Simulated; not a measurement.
# Sr4Cl8, PBEsol: a self-consistent calculation at fixed positions

Program: an electronic-structure code (development build), plane waves with its own PAW datasets. The cell is a known structure type with other elements put in, at an estimated volume. It was generated, and needn't be a real material.

## Input

Lengths are in Å, energies in eV and positions fractional. Keys for the starting density, mixing and convergence are left out.

```yaml
crystal:
  lattice:
    - [8.777095, 0.0, 0.0]
    - [0.0, 10.895046, 0.0]
    - [0.0, 0.0, 4.102338]
  atoms:
    - { symbol: Sr, position: [0.111, 0.811, 0.25] }
    - { symbol: Sr, position: [0.889, 0.189, 0.75] }
    - { symbol: Sr, position: [0.611, 0.689, 0.75] }
    - { symbol: Sr, position: [0.389, 0.311, 0.25] }
    - { symbol: Cl, position: [0.119, 0.103, 0.25] }
    - { symbol: Cl, position: [0.881, 0.897, 0.75] }
    - { symbol: Cl, position: [0.619, 0.397, 0.75] }
    - { symbol: Cl, position: [0.381, 0.603, 0.25] }
    - { symbol: Cl, position: [0.842, 0.614, 0.25] }
    - { symbol: Cl, position: [0.158, 0.386, 0.75] }
    - { symbol: Cl, position: [0.342, 0.886, 0.75] }
    - { symbol: Cl, position: [0.658, 0.114, 0.25] }
kpoints:
  mp_grid: { grid: [2, 2, 5], shift: [0.5, 0.0, 0.0] }
magnetization:
  spin_polarized: false
scf:
  occupations: { method: gaussian, width: 0.2088 }
  lower_state_search: "off"
hamiltonian:
  pseudopotentials: { kind: paw }
  xc: pbesol
basis:
  ecutwfc: 420
```

## Result

- Free energy: -22483.3483 eV per cell, -1873.6124 eV per atom (its zero depends on the PAW datasets)
- Energy extrapolated to zero smearing: -22483.3483 eV per cell
- Valence electrons: 96
- k-points at the start of the run: 6
- Spin: not polarised

Electrons near each atom are the smooth valence density's integral over a sphere (radii in Å: Sr 1.40, Cl 1.28). The spheres may overlap, only waves up to 11 Å⁻¹ are summed, and the values aren't ionic charges.

| Atom | Electrons |
|---|---|
| Sr 1 | 7.93 |
| Sr 2 | 7.93 |
| Sr 3 | 7.93 |
| Sr 4 | 7.93 |
| Cl 5 | 6.19 |
| Cl 6 | 6.19 |
| Cl 7 | 6.19 |
| Cl 8 | 6.19 |
| Cl 9 | 6.18 |
| Cl 10 | 6.18 |
| Cl 11 | 6.18 |
| Cl 12 | 6.18 |

Long-wave Fourier components of the smooth valence density, as its integral over the cell times exp(-iG·r), in electrons:

| h k l | d, Å | Re | Im |
|---|---|---|---|
| 1 1 0 | 6.835 | 13.6 | 0.00 |
| 1 -1 0 | 6.835 | 13.6 | 0.00 |
| 0 2 0 | 5.447 | -11.4 | 0.00 |
| 1 2 0 | 4.628 | 15.9 | 0.00 |
| 1 -2 0 | 4.628 | -15.9 | 0.00 |
| 2 0 0 | 4.388 | -2.35 | 0.00 |
| 2 1 0 | 4.071 | -1.67 | 0.00 |
| 2 -1 0 | 4.071 | 1.67 | 0.00 |
| 1 0 1 | 3.716 | -11.7 | 0.00 |
| 1 0 -1 | 3.716 | 11.7 | 0.00 |
| 1 1 1 | 3.517 | 14.1 | 0.00 |
| 1 1 -1 | 3.517 | -14.1 | 0.00 |
| 1 -1 1 | 3.517 | -14.1 | 0.00 |
| 1 -1 -1 | 3.517 | 14.1 | 0.00 |

This state isn't known to be the ground state.
